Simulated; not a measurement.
# Mn2C3, a composed functional: a self-consistent calculation at fixed positions

Program: an electronic-structure code (development build), plane waves with its own PAW datasets. The cell is a known structure type with other elements put in, at an estimated volume. It was generated, and needn't be a real material.

## Input

Lengths are in Å, energies in eV and positions fractional. Keys for the starting density, mixing and convergence are left out.

```yaml
crystal:
  lattice:
    - [2.322832, 2.259845, 0.0]
    - [2.322832, -2.259845, 0.0]
    - [-1.179995, 0.0, -4.647856]
  atoms:
    - { symbol: Mn, position: [0.8087, 0.8087, 0.2011] }
    - { symbol: Mn, position: [0.1913, 0.1913, 0.7989] }
    - { symbol: C, position: [0.2989, 0.2989, 0.2615] }
    - { symbol: C, position: [0.7011, 0.7011, 0.7385] }
    - { symbol: C, position: [0.5, 0.5, 0.5] }
kpoints:
  mp_grid: { grid: [6, 6, 4], shift: [0.0, 0.0, 0.5] }
magnetization:
  spin_polarized: false
scf:
  occupations: { method: fermi_dirac }
  lower_state_search: "off"
hamiltonian:
  pseudopotentials: { kind: paw }
  xc: { exchange: r2scan, correlation: pbe }
basis:
  ecutwfc: 500
```

## Result

- Free energy: -8556.2805 eV per cell, -1711.2561 eV per atom (its zero depends on the PAW datasets)
- Energy extrapolated to zero smearing: -8556.1529 eV per cell
- Valence electrons: 42
- k-points at the start of the run: 42
- Spin: not polarised

Electrons near each atom are the smooth valence density's integral over a sphere (radii in Å: Mn 1.40, C 1.06). The spheres may overlap, only waves up to 11 Å⁻¹ are summed, and the values aren't ionic charges.

| Atom | Electrons |
|---|---|
| Mn 1 | 14.49 |
| Mn 2 | 14.49 |
| C 3 | 4.34 |
| C 4 | 4.34 |
| C 5 | 4.88 |

Long-wave Fourier components of the smooth valence density, as its integral over the cell times exp(-iG·r), in electrons:

| h k l | d, Å | Re | Im |
|---|---|---|---|
| 0 0 1 | 4.648 | 4.14 | 0.00 |
| 0 1 0 | 3.190 | 3.86 | 0.00 |
| 1 0 0 | 3.190 | 3.86 | 0.00 |
| 0 1 -1 | 2.874 | -9.17 | 0.00 |
| 1 0 -1 | 2.874 | -9.17 | 0.00 |
| 0 1 1 | 2.439 | 16.3 | 0.00 |
| 1 0 1 | 2.439 | 16.3 | 0.00 |
| 0 0 2 | 2.324 | -15.7 | 0.00 |
| 1 -1 0 | 2.260 | 21.5 | 0.00 |
| 1 1 -1 | 2.256 | -17.7 | 0.00 |
| 1 1 0 | 2.251 | -13.4 | 0.00 |
| 0 1 -2 | 2.057 | -13.9 | 0.00 |
| 1 0 -2 | 2.057 | -13.9 | 0.00 |
| 1 -1 1 | 2.032 | 3.12 | 0.00 |

This state isn't known to be the ground state.
